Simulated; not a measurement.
# Ga2H2Sn2Ba2, PBE: a self-consistent calculation at fixed positions

Program: an electronic-structure code (development build), plane waves with its own PAW datasets. The cell is strained, with displaced atoms. It was generated, and needn't be a real material.

## Input

Lengths are in Å, energies in eV and positions fractional. Keys for the starting density, mixing and convergence are left out.

```yaml
crystal:
  lattice:
    - [6.66147, 3.672865, 0.374647]
    - [-2.333561, 3.86871, 0.023987]
    - [0.207189, 0.152351, 5.556801]
  atoms:
    - { symbol: Ga, position: [0.339932, 0.989236, 0.591901] }
    - { symbol: Ga, position: [0.842712, 0.529048, 0.591265] }
    - { symbol: H, position: [0.324967, 0.993129, 0.93122] }
    - { symbol: H, position: [0.842075, 0.511496, 0.915164] }
    - { symbol: Sn, position: [0.15193, 0.489517, 0.456722] }
    - { symbol: Sn, position: [0.669998, 0.0258, 0.460968] }
    - { symbol: Ba, position: [0.997268, 0.98259, 0.009997] }
    - { symbol: Ba, position: [0.510553, 0.491599, 0.014407] }
kpoints:
  mp_grid: { grid: [3, 4, 3], shift: [0.0, 0.0, 0.0] }
magnetization:
  spin_polarized: false
scf:
  occupations: { method: fermi_dirac, width: 0.0273 }
  lower_state_search: "off"
hamiltonian:
  pseudopotentials: { kind: paw }
  xc: pbe
basis:
  ecutwfc: 420
```

## Result

- Free energy: -31548.5350 eV per cell, -3943.5669 eV per atom (its zero depends on the PAW datasets)
- Energy extrapolated to zero smearing: -31548.5341 eV per cell
- Valence electrons: 76
- k-points at the start of the run: 19
- Spin: not polarised

Electrons near each atom are the smooth valence density's integral over a sphere (radii in Å: Ga 1.40, H 0.66, Sn 1.40, Ba 1.40). The spheres may overlap, only waves up to 11 Å⁻¹ are summed, and the values aren't ionic charges.

| Atom | Electrons |
|---|---|
| Ga 1 | 12.04 |
| Ga 2 | 12.21 |
| H 3 | 0.64 |
| H 4 | 0.67 |
| Sn 5 | 12.41 |
| Sn 6 | 12.40 |
| Ba 7 | 7.39 |
| Ba 8 | 7.37 |

Long-wave Fourier components of the smooth valence density, as its integral over the cell times exp(-iG·r), in electrons:

| h k l | d, Å | Re | Im |
|---|---|---|---|
| 1 0 0 | 7.576 | 1.52 | 1.26 |
| 0 0 1 | 5.537 | -26.4 | 6.27 |
| 1 0 1 | 4.688 | -1.03 | -0.31 |
| 0 1 0 | 4.514 | 0.02 | 0.69 |
| 1 0 -1 | 4.280 | -0.99 | -0.12 |
| 1 -1 0 | 3.947 | -12.3 | -3.95 |
| 1 1 0 | 3.812 | -12.5 | -0.27 |
| 2 0 0 | 3.788 | -8.11 | 1.99 |
| 0 1 1 | 3.522 | -1.92 | 0.73 |
| 0 1 -1 | 3.476 | 1.86 | -0.12 |
| 2 0 1 | 3.275 | 6.98 | -1.74 |
| 1 -1 1 | 3.274 | 38.0 | -5.62 |
| 1 1 1 | 3.231 | 37.1 | -7.27 |
| 1 -1 -1 | 3.158 | 10.8 | 1.41 |

This state isn't known to be the ground state.
